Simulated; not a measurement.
# Fe2S2, HSE06: a self-consistent calculation at fixed positions

Program: an electronic-structure code (development build), plane waves with its own PAW datasets. The cell is a known structure type with other elements put in, at an estimated volume. It was generated, and needn't be a real material.

## Input

Lengths are in Å, energies in eV and positions fractional. Keys for the starting density, mixing and convergence are left out.

```yaml
crystal:
  lattice:
    - [1.838724, 3.18476, 0.0]
    - [-1.838724, 3.18476, 0.0]
    - [0.0, 0.0, 6.015536]
  atoms:
    - { symbol: Fe, position: [0.66667, 0.66666, 0.0] }
    - { symbol: Fe, position: [0.33334, 0.33333, 0.5] }
    - { symbol: S, position: [0.66667, 0.66666, 0.375] }
    - { symbol: S, position: [0.33334, 0.33333, 0.875] }
kpoints:
  mp_grid: { grid: [4, 4, 2], shift: [0, 0, 0] }
magnetization:
  spin_polarized: false
scf:
  occupations: { method: fermi_dirac }
hamiltonian:
  pseudopotentials: { kind: paw }
  xc: hse06
basis:
  ecutwfc: 420
```

## Result

The hybrid ran on the mesh above. Its free energy and density were then corrected to a 6×6×3 mesh, by adding the change that a PBE run showed between the two meshes.

- Free energy: -10760.7909 eV per cell, -2690.1977 eV per atom (its zero depends on the PAW datasets)
- Valence electrons: 44
- k-points at the start of the run: 8
- Spin: not polarised

Electrons near each atom are the smooth valence density's integral over a sphere (radii in Å: Fe 1.40, S 1.32). The spheres may overlap, only waves up to 11 Å⁻¹ are summed, and the values aren't ionic charges.

| Atom | Electrons |
|---|---|
| Fe 1 | 15.87 |
| Fe 2 | 15.87 |
| S 3 | 5.57 |
| S 4 | 5.57 |

Long-wave Fourier components of the smooth valence density, as the integral over the cell of the density times exp(-iG·r), in electrons:

| h k l | d, Å | Re | Im |
|---|---|---|---|
| 0 1 0 | 3.185 | -14.6 | 0.00 |
| 1 0 0 | 3.185 | -14.6 | 0.00 |
| 1 1 0 | 3.185 | -14.6 | 0.00 |
| 0 0 2 | 3.008 | 22.9 | 5.21 |
| 0 1 1 | 2.815 | 2.82 | 16.2 |
| 0 1 -1 | 2.815 | -2.82 | 16.2 |
| 1 0 1 | 2.815 | 2.82 | 16.2 |
| 1 0 -1 | 2.815 | -2.82 | 16.2 |
| 1 1 1 | 2.815 | -2.82 | -16.2 |
| 1 1 -1 | 2.815 | 2.82 | -16.2 |
| 0 1 2 | 2.187 | -9.16 | -1.13 |
| 0 1 -2 | 2.187 | -9.16 | 1.13 |
| 1 0 2 | 2.187 | -9.16 | -1.13 |
| 1 0 -2 | 2.187 | -9.16 | 1.13 |

This state isn't known to be the ground state. Spin polarisation was switched off, and a magnetic state may lie much lower.
